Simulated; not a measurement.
# O8Cd2La2Ti2, r2SCAN: a self-consistent calculation at fixed positions

Program: an electronic-structure code (development build), plane waves with its own PAW datasets. The cell is a known structure type with other elements put in, at an estimated volume. It was generated, and needn't be a real material.

## Input

Lengths are in Å, energies in eV and positions fractional. Keys for the starting density, mixing and convergence are left out.

```yaml
crystal:
  lattice:
    - [3.83852656, 0.0, 0.0]
    - [0.0, 3.83852656, 0.0]
    - [0.0, 0.0, 13.59904848]
  atoms:
    - { symbol: O, position: [0.0, 0.0, 0.241] }
    - { symbol: O, position: [0.5, 0.5, 0.241] }
    - { symbol: O, position: [0.5, 0.5, 0.759] }
    - { symbol: O, position: [0.0, 0.0, 0.759] }
    - { symbol: Cd, position: [0.0, 0.5, 0.5806] }
    - { symbol: Cd, position: [0.5, 0.0, 0.4194] }
    - { symbol: La, position: [0.0, 0.5, 0.8908] }
    - { symbol: La, position: [0.5, 0.0, 0.1092] }
    - { symbol: Ti, position: [0.0, 0.5, 0.276] }
    - { symbol: Ti, position: [0.5, 0.0, 0.724] }
    - { symbol: O, position: [0.0, 0.5, 0.077] }
    - { symbol: O, position: [0.5, 0.0, 0.923] }
    - { symbol: O, position: [0.0, 0.5, 0.404] }
    - { symbol: O, position: [0.5, 0.0, 0.596] }
kpoints:
  mp_grid: { grid: [5, 5, 2], shift: [0.0, 0.0, 0.5] }
magnetization:
  spin_polarized: false
scf:
  occupations: { method: cold, width: 0.1264 }
  lower_state_search: "off"
hamiltonian:
  pseudopotentials: { kind: paw }
  xc: r2scan
basis:
  ecutwfc: 500
```

## Result

- Free energy: -38641.0757 eV per cell, -2760.0768 eV per atom (its zero depends on the PAW datasets)
- Energy extrapolated to zero smearing: -38641.0688 eV per cell
- Valence electrons: 134
- k-points at the start of the run: 6
- Spin: not polarised

Electrons near each atom are the smooth valence density's integral over a sphere (radii in Å: O 0.95, Cd 1.40, La 1.40, Ti 1.40). The spheres may overlap, only waves up to 11 Å⁻¹ are summed, and the values aren't ionic charges.

| Atom | Electrons |
|---|---|
| O 1 | 5.75 |
| O 2 | 5.75 |
| O 3 | 5.75 |
| O 4 | 5.75 |
| Cd 5 | 18.51 |
| Cd 6 | 18.51 |
| La 7 | 8.09 |
| La 8 | 8.09 |
| Ti 9 | 12.07 |
| Ti 10 | 12.07 |
| O 11 | 5.61 |
| O 12 | 5.61 |
| O 13 | 5.70 |
| O 14 | 5.70 |

Long-wave Fourier components of the smooth valence density, as its integral over the cell times exp(-iG·r), in electrons:

| h k l | d, Å | Re | Im |
|---|---|---|---|
| 0 0 1 | 13.599 | -19.8 | 0.00 |
| 0 0 2 | 6.800 | -9.47 | 0.00 |
| 0 0 3 | 4.533 | 0.84 | 0.00 |
| 0 1 1 | 3.694 | 0.00 | 5.17 |
| 0 1 -1 | 3.694 | 0.00 | -5.17 |
| 1 0 1 | 3.694 | 0.00 | -5.17 |
| 1 0 -1 | 3.694 | 0.00 | 5.17 |
| 0 0 4 | 3.400 | -0.95 | 0.00 |
| 0 1 2 | 3.343 | 0.00 | 9.20 |
| 0 1 -2 | 3.343 | 0.00 | -9.20 |
| 1 0 2 | 3.343 | 0.00 | -9.20 |
| 1 0 -2 | 3.343 | 0.00 | 9.20 |
| 0 1 3 | 2.929 | 0.00 | -28.0 |
| 0 1 -3 | 2.929 | 0.00 | 28.0 |

This state isn't known to be the ground state.
